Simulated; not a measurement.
# F6Rb2KBe, HSE06: a self-consistent calculation at fixed positions

Program: an electronic-structure code (development build), plane waves with its own PAW datasets. The cell is a known structure type with other elements put in, at an estimated volume. It was generated, and needn't be a real material.

## Input

Lengths are in Å, energies in eV and positions fractional. Keys for the starting density, mixing and convergence are left out.

```yaml
crystal:
  lattice:
    - [0.0, 4.356563, 4.356563]
    - [4.356563, 0.0, 4.356563]
    - [4.356563, 4.356563, 0.0]
  atoms:
    - { symbol: F, position: [0.78, 0.22, 0.22] }
    - { symbol: F, position: [0.22, 0.78, 0.22] }
    - { symbol: F, position: [0.22, 0.78, 0.78] }
    - { symbol: F, position: [0.78, 0.22, 0.78] }
    - { symbol: F, position: [0.22, 0.22, 0.78] }
    - { symbol: F, position: [0.78, 0.78, 0.22] }
    - { symbol: Rb, position: [0.25, 0.25, 0.25] }
    - { symbol: Rb, position: [0.75, 0.75, 0.75] }
    - { symbol: K, position: [0.5, 0.5, 0.5] }
    - { symbol: Be, position: [0.0, 0.0, 0.0] }
kpoints:
  mp_grid: { grid: [2, 2, 2], shift: [0, 0, 0] }
magnetization:
  spin_polarized: false
scf:
  occupations: { method: fermi_dirac }
hamiltonian:
  pseudopotentials: { kind: paw }
  xc: hse06
basis:
  ecutwfc: 420
```

## Result

The hybrid ran on the mesh above. Its free energy and density were then corrected to a 4×4×4 mesh, by adding the change that a PBE run showed between the two meshes.

- Free energy: -13026.8520 eV per cell, -1302.6852 eV per atom (its zero depends on the PAW datasets)
- Valence electrons: 71
- k-points at the start of the run: 3
- Spin: not polarised

Electrons near each atom are the smooth valence density's integral over a sphere (radii in Å: F 0.96, Rb 1.40, K 1.40, Be 1.31). The spheres may overlap, only waves up to 11 Å⁻¹ are summed, and the values aren't ionic charges.

| Atom | Electrons |
|---|---|
| F 1 | 6.67 |
| F 2 | 6.67 |
| F 3 | 6.67 |
| F 4 | 6.67 |
| F 5 | 6.67 |
| F 6 | 6.67 |
| Rb 7 | 7.45 |
| Rb 8 | 7.45 |
| K 9 | 7.98 |
| Be 10 | 2.06 |

Long-wave Fourier components of the smooth valence density, as its integral over the cell times exp(-iG·r), in electrons:

| h k l | d, Å | Re | Im |
|---|---|---|---|
| 0 0 1 | 5.030 | 1.33 | 0.00 |
| 0 1 0 | 5.030 | 1.33 | 0.00 |
| 1 0 0 | 5.030 | 1.33 | 0.00 |
| 1 1 1 | 5.030 | 1.33 | 0.00 |
| 0 1 1 | 4.357 | 9.09 | 0.00 |
| 1 0 1 | 4.357 | 9.09 | 0.00 |
| 1 1 0 | 4.357 | 9.09 | 0.00 |
| 0 1 -1 | 3.081 | 4.59 | 0.00 |
| 1 0 -1 | 3.081 | 4.59 | 0.00 |
| 1 1 2 | 3.081 | 4.59 | 0.00 |
| 1 2 1 | 3.081 | 4.59 | 0.00 |
| 1 -1 0 | 3.081 | 4.59 | 0.00 |
| 2 1 1 | 3.081 | 4.59 | 0.00 |
| 1 1 -1 | 2.627 | -5.90 | 0.00 |

This state isn't known to be the ground state.
